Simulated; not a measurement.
# I2Li2O4H8, PBE: a self-consistent calculation at fixed positions

Program: an electronic-structure code (development build), plane waves with its own PAW datasets. The cell is strained, with displaced atoms. It was generated, and needn't be a real material.

## Input

Lengths are in Å, energies in eV and positions fractional. Keys for the starting density, mixing and convergence are left out.

```yaml
crystal:
  lattice:
    - [5.203435, 0.010652, 0.094823]
    - [2.560764, 6.513787, 0.013987]
    - [1.185231, 3.162596, 6.113317]
  atoms:
    - { symbol: I, position: [0.242565, 0.125816, 0.230136] }
    - { symbol: I, position: [0.758397, 0.852411, 0.772202] }
    - { symbol: Li, position: [0.307346, 0.403556, 0.48973] }
    - { symbol: Li, position: [0.716213, 0.606504, 0.518664] }
    - { symbol: O, position: [0.997833, 0.705136, 0.30971] }
    - { symbol: O, position: [0.023509, 0.279431, 0.699748] }
    - { symbol: O, position: [0.600954, 0.475212, 0.308869] }
    - { symbol: O, position: [0.382524, 0.533749, 0.676343] }
    - { symbol: H, position: [0.987792, 0.710743, 0.162051] }
    - { symbol: H, position: [0.01984, 0.283654, 0.837198] }
    - { symbol: H, position: [0.053885, 0.804025, 0.300813] }
    - { symbol: H, position: [0.919258, 0.19551, 0.700986] }
    - { symbol: H, position: [0.573601, 0.625201, 0.167148] }
    - { symbol: H, position: [0.429231, 0.377613, 0.818608] }
    - { symbol: H, position: [0.726286, 0.361376, 0.254285] }
    - { symbol: H, position: [0.24022, 0.642972, 0.74702] }
kpoints:
  mp_grid: { grid: [4, 3, 3], shift: [0.0, 0.5, 0.5] }
magnetization:
  spin_polarized: false
scf:
  occupations: { method: fermi_dirac }
  lower_state_search: "off"
hamiltonian:
  pseudopotentials: { kind: paw }
  xc: pbe
basis:
  ecutwfc: 420
```

## Result

- Free energy: -17838.0135 eV per cell, -1114.8758 eV per atom (its zero depends on the PAW datasets)
- Energy extrapolated to zero smearing: -17838.0135 eV per cell
- Valence electrons: 72
- k-points at the start of the run: 19
- Spin: not polarised

Electrons near each atom are the smooth valence density's integral over a sphere (radii in Å: I 1.40, Li 1.40, O 0.95, H 0.66). The spheres may overlap, only waves up to 11 Å⁻¹ are summed, and the values aren't ionic charges.

| Atom | Electrons |
|---|---|
| I 1 | 15.13 |
| I 2 | 15.13 |
| Li 3 | 3.47 |
| Li 4 | 3.18 |
| O 5 | 6.13 |
| O 6 | 6.05 |
| O 7 | 5.95 |
| O 8 | 5.87 |
| H 9 | 0.90 |
| H 10 | 1.03 |
| H 11 | 1.54 |
| H 12 | 1.14 |
| H 13 | 0.93 |
| H 14 | 0.88 |
| H 15 | 0.93 |
| H 16 | 0.78 |

Long-wave Fourier components of the smooth valence density, as its integral over the cell times exp(-iG·r), in electrons:

| h k l | d, Å | Re | Im |
|---|---|---|---|
| 0 0 1 | 6.106 | -8.46 | 0.00 |
| 0 1 0 | 5.792 | -0.44 | 1.63 |
| 0 1 1 | 5.695 | -0.32 | -1.10 |
| 1 0 0 | 4.839 | 3.88 | -1.06 |
| 1 1 0 | 4.496 | -12.7 | -0.65 |
| 1 1 1 | 4.479 | -16.7 | -2.62 |
| 1 0 1 | 3.811 | -15.6 | 1.37 |
| 1 0 -1 | 3.775 | 17.1 | 0.08 |
| 0 1 -1 | 3.483 | 17.5 | 0.36 |
| 0 1 2 | 3.420 | -16.0 | -0.15 |
| 1 2 1 | 3.325 | 1.27 | 0.85 |
| 0 2 1 | 3.254 | -23.8 | -2.88 |
| 1 -1 0 | 3.235 | 24.8 | -0.79 |
| 1 -1 -1 | 3.207 | 28.1 | -1.45 |

This state isn't known to be the ground state.
